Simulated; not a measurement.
# Pt2DySi2, PBE: a self-consistent calculation at fixed positions

Program: an electronic-structure code (development build), plane waves with its own PAW datasets. The cell matches entry 1525173 of the Crystallography Open Database, at 0.981 times its volume per atom.

## Input

Lengths are in Å, energies in eV and positions fractional. Keys for the starting density, mixing and convergence are left out.

```yaml
crystal:
  lattice:
    - [0.0, 4.125873, 0.0]
    - [4.125873, 0.0, 0.0]
    - [2.062936, 2.062936, -4.874134]
  atoms:
    - { symbol: Pt, position: [0.75, 0.25, 0.5] }
    - { symbol: Pt, position: [0.25, 0.75, 0.5] }
    - { symbol: Dy, position: [0.0, 0.0, 0.0] }
    - { symbol: Si, position: [0.375, 0.375, 0.25] }
    - { symbol: Si, position: [0.625, 0.625, 0.75] }
kpoints:
  mp_grid: { grid: [5, 5, 4], shift: [0.5, 0.5, 0.5] }
magnetization:
  spin_polarized: false
scf:
  occupations: { method: fermi_dirac }
  lower_state_search: "off"
hamiltonian:
  pseudopotentials: { kind: paw }
  xc: pbe
basis:
  ecutwfc: 420
```

## Result

- Free energy: -36924.2502 eV per cell, -7384.8500 eV per atom (its zero depends on the PAW datasets)
- Energy extrapolated to zero smearing: -36923.8399 eV per cell
- Valence electrons: 64
- k-points at the start of the run: 30
- Spin: not polarised

Electrons near each atom are the smooth valence density's integral over a sphere (radii in Å: Pt 1.40, Dy 1.40, Si 1.40). The spheres may overlap, only waves up to 11 Å⁻¹ are summed, and the values aren't ionic charges.

| Atom | Electrons |
|---|---|
| Pt 1 | 17.37 |
| Pt 2 | 17.37 |
| Dy 3 | 17.92 |
| Si 4 | 4.00 |
| Si 5 | 4.00 |

Long-wave Fourier components of the smooth valence density, as its integral over the cell times exp(-iG·r), in electrons:

| h k l | d, Å | Re | Im |
|---|---|---|---|
| 0 0 1 | 4.874 | -13.0 | 0.00 |
| 0 1 0 | 3.800 | 12.1 | 0.00 |
| 0 1 1 | 3.800 | 12.1 | 0.00 |
| 1 0 0 | 3.800 | 12.1 | 0.00 |
| 1 0 1 | 3.800 | 12.1 | 0.00 |
| 1 1 1 | 2.917 | -6.82 | 0.00 |
| 1 -1 0 | 2.917 | -6.82 | 0.00 |
| 0 1 -1 | 2.553 | 12.0 | 0.00 |
| 1 0 -1 | 2.553 | 12.0 | 0.00 |
| 0 1 2 | 2.553 | 12.0 | 0.00 |
| 1 0 2 | 2.553 | 12.0 | 0.00 |
| 1 1 0 | 2.503 | 28.8 | 0.00 |
| 1 1 2 | 2.503 | 28.8 | 0.00 |
| 1 -1 1 | 2.503 | 28.8 | 0.00 |

This state isn't known to be the ground state.
